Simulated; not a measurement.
# FeO3Ru, r2SCAN: a self-consistent calculation at fixed positions

Program: an electronic-structure code (development build), plane waves with its own PAW datasets. The cell is a known structure type with other elements put in, then strained and with its atoms displaced. It was generated, and needn't be a real material.

## Input

Lengths are in Å, energies in eV and positions fractional. Keys for the starting density, mixing and convergence are left out.

```yaml
crystal:
  lattice:
    - [3.478269, -0.015751, 0.080202]
    - [-0.015751, 3.502701, 0.00351]
    - [0.080202, 0.00351, 3.37557]
  atoms:
    - { symbol: Fe, position: [0.489228, 0.463206, 0.496366] }
    - { symbol: O, position: [0.529987, 0.527941, 0.989424] }
    - { symbol: O, position: [0.013056, 0.476831, 0.481191] }
    - { symbol: O, position: [0.484488, 0.010511, 0.495915] }
    - { symbol: Ru, position: [0.02027, 0.005975, 0.991872] }
kpoints:
  mp_grid: { grid: [5, 5, 5], shift: [0.5, 0.5, 0.0] }
magnetization:
  spin_polarized: false
scf:
  occupations: { method: fermi_dirac }
  lower_state_search: "off"
hamiltonian:
  pseudopotentials: { kind: paw }
  xc: r2scan
basis:
  ecutwfc: 500
```

## Result

- Free energy: -12073.8648 eV per cell, -2414.7730 eV per atom (its zero depends on the PAW datasets)
- Energy extrapolated to zero smearing: -12073.7813 eV per cell
- Valence electrons: 50
- k-points at the start of the run: 63
- Spin: not polarised

Electrons near each atom are the smooth valence density's integral over a sphere (radii in Å: Fe 1.40, O 0.95, Ru 1.40). The spheres may overlap, only waves up to 11 Å⁻¹ are summed, and the values aren't ionic charges.

| Atom | Electrons |
|---|---|
| Fe 1 | 19.94 |
| O 2 | 5.91 |
| O 3 | 5.89 |
| O 4 | 5.93 |
| Ru 5 | 14.78 |

Long-wave Fourier components of the smooth valence density, as its integral over the cell times exp(-iG·r), in electrons:

| h k l | d, Å | Re | Im |
|---|---|---|---|
| 0 1 0 | 3.503 | -5.79 | -3.39 |
| 1 0 0 | 3.475 | -6.16 | -2.16 |
| 0 0 1 | 3.373 | -6.15 | -0.09 |
| 1 0 1 | 2.479 | 14.0 | 1.11 |
| 1 -1 0 | 2.478 | 14.1 | -2.17 |
| 1 1 0 | 2.456 | 13.2 | -0.05 |
| 0 1 1 | 2.432 | 13.4 | 4.17 |
| 0 1 -1 | 2.427 | 13.7 | 2.74 |
| 1 0 -1 | 2.366 | 13.5 | 1.05 |
| 1 -1 1 | 2.028 | 6.72 | 1.39 |
| 1 1 1 | 2.019 | 6.90 | -3.58 |
| 1 -1 -1 | 1.968 | 6.23 | -0.09 |
| 1 1 -1 | 1.953 | 6.18 | -4.87 |
| 0 2 0 | 1.751 | 18.3 | 2.43 |

This state isn't known to be the ground state.
